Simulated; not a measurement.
# RhHf2, BLYP: a self-consistent calculation at fixed positions

Program: an electronic-structure code (development build), plane waves with its own PAW datasets. The cell is a known structure type with other elements put in, then strained and with its atoms displaced. It was generated, and needn't be a real material.

## Input

Lengths are in Å, energies in eV and positions fractional. Keys for the starting density, mixing and convergence are left out.

```yaml
crystal:
  lattice:
    - [-0.007355, 3.212926, 0.040475]
    - [3.212242, -0.007355, 0.006318]
    - [1.591695, 1.533931, -5.370437]
  atoms:
    - { symbol: Rh, position: [0.959414, 0.01515, 0.01111] }
    - { symbol: Hf, position: [0.336053, 0.366289, 0.334045] }
    - { symbol: Hf, position: [0.65195, 0.658663, 0.662725] }
kpoints:
  mp_grid: { grid: [6, 6, 4], shift: [0.0, 0.0, 0.0] }
magnetization:
  spin_polarized: false
scf:
  occupations: { method: fermi_dirac }
  lower_state_search: "off"
hamiltonian:
  pseudopotentials: { kind: paw }
  xc: blyp
basis:
  ecutwfc: 420
```

## Result

- Free energy: -37908.4756 eV per cell, -12636.1585 eV per atom (its zero depends on the PAW datasets)
- Energy extrapolated to zero smearing: -37908.4391 eV per cell
- Valence electrons: 69
- k-points at the start of the run: 76
- Spin: not polarised

Electrons near each atom are the smooth valence density's integral over a sphere (radii in Å: Rh 1.40, Hf 1.40). The spheres may overlap, only waves up to 11 Å⁻¹ are summed, and the values aren't ionic charges.

| Atom | Electrons |
|---|---|
| Rh 1 | 16.28 |
| Hf 2 | 24.24 |
| Hf 3 | 24.20 |

Long-wave Fourier components of the smooth valence density, as its integral over the cell times exp(-iG·r), in electrons:

| h k l | d, Å | Re | Im |
|---|---|---|---|
| 0 0 1 | 5.393 | -8.62 | -1.26 |
| 1 0 0 | 3.100 | -8.74 | 2.06 |
| 0 1 0 | 3.082 | -10.5 | 0.63 |
| 0 1 1 | 3.075 | -2.27 | -0.90 |
| 1 0 1 | 3.057 | -4.70 | 1.29 |
| 0 0 2 | 2.696 | -5.57 | -1.68 |
| 1 0 -1 | 2.426 | 37.7 | 3.58 |
| 0 1 -1 | 2.400 | 37.5 | -2.79 |
| 0 1 2 | 2.390 | 37.0 | -3.65 |
| 1 0 2 | 2.366 | 37.1 | 2.63 |
| 1 -1 0 | 2.277 | 35.0 | 5.95 |
| 1 1 1 | 2.266 | 35.0 | -0.12 |
| 1 -1 -1 | 2.109 | -8.07 | 1.38 |
| 1 1 0 | 2.105 | -1.42 | 1.49 |

This state isn't known to be the ground state.
